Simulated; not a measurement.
# RhMo, HSE06: a self-consistent calculation at fixed positions

Program: an electronic-structure code (development build), plane waves with its own PAW datasets. The cell is a known structure type with other elements put in, then strained and with its atoms displaced. It was generated, and needn't be a real material.

## Input

Lengths are in Å, energies in eV and positions fractional. Keys for the starting density, mixing and convergence are left out.

```yaml
crystal:
  lattice:
    - [3.119828, -0.030428, 0.009]
    - [-0.030428, 3.094617, -0.007021]
    - [0.009, -0.007021, 3.10141]
  atoms:
    - { symbol: Rh, position: [0.044835, 0.023554, 0.954163], spin: 1.0 }
    - { symbol: Mo, position: [0.535819, 0.494705, 0.414724], spin: -2.0 }
kpoints:
  mp_grid: { grid: [6, 6, 6], shift: [0, 0, 0] }
magnetization:
  spin_polarized: true
scf:
  occupations: { method: cold, width: 0.0813 }
hamiltonian:
  pseudopotentials: { kind: paw }
  xc: hse06
basis:
  ecutwfc: 420
```

## Result

- Free energy: -11362.0295 eV per cell, -5681.0147 eV per atom (its zero depends on the PAW datasets)
- Energy extrapolated to zero smearing: -11362.0296 eV per cell
- Valence electrons: 31
- k-points at the start of the run: 112
- Spin: collinear
- Total spin moment of the cell: about -2.7 μB

Electrons near each atom are the smooth valence density's integral over a sphere (radii in Å: Rh 1.40, Mo 1.40). The spheres may overlap, only waves up to 11 Å⁻¹ are summed, and the values aren't ionic charges. The spin moments are the program's own, from other spheres that don't overlap.

| Atom | Electrons | Spin moment, μB |
|---|---|---|
| Rh 1 | 16.55 | -1.03 |
| Mo 2 | 12.70 | -1.26 |

Long-wave Fourier components of the smooth valence density, as its integral over the cell times exp(-iG·r), in electrons:

| h k l | d, Å | Re | Im |
|---|---|---|---|
| 1 0 0 | 3.119 | 2.83 | -1.30 |
| 0 0 1 | 3.101 | 3.73 | -0.95 |
| 0 1 0 | 3.094 | 2.94 | -1.90 |
| 1 -1 0 | 2.219 | 12.6 | -2.34 |
| 1 0 1 | 2.206 | 12.5 | 1.60 |
| 0 1 -1 | 2.195 | 11.3 | -5.63 |
| 1 0 -1 | 2.193 | 10.0 | -7.56 |
| 0 1 1 | 2.186 | 11.7 | 3.74 |
| 1 1 0 | 2.176 | 11.7 | -4.07 |
| 1 -1 1 | 1.811 | 2.11 | -0.11 |
| 1 -1 -1 | 1.798 | 2.59 | 0.23 |
| 1 1 1 | 1.782 | 2.15 | -1.91 |
| 1 1 -1 | 1.780 | 1.52 | -1.29 |
| 2 0 0 | 1.560 | 5.74 | -3.29 |

This state isn't known to be the ground state.
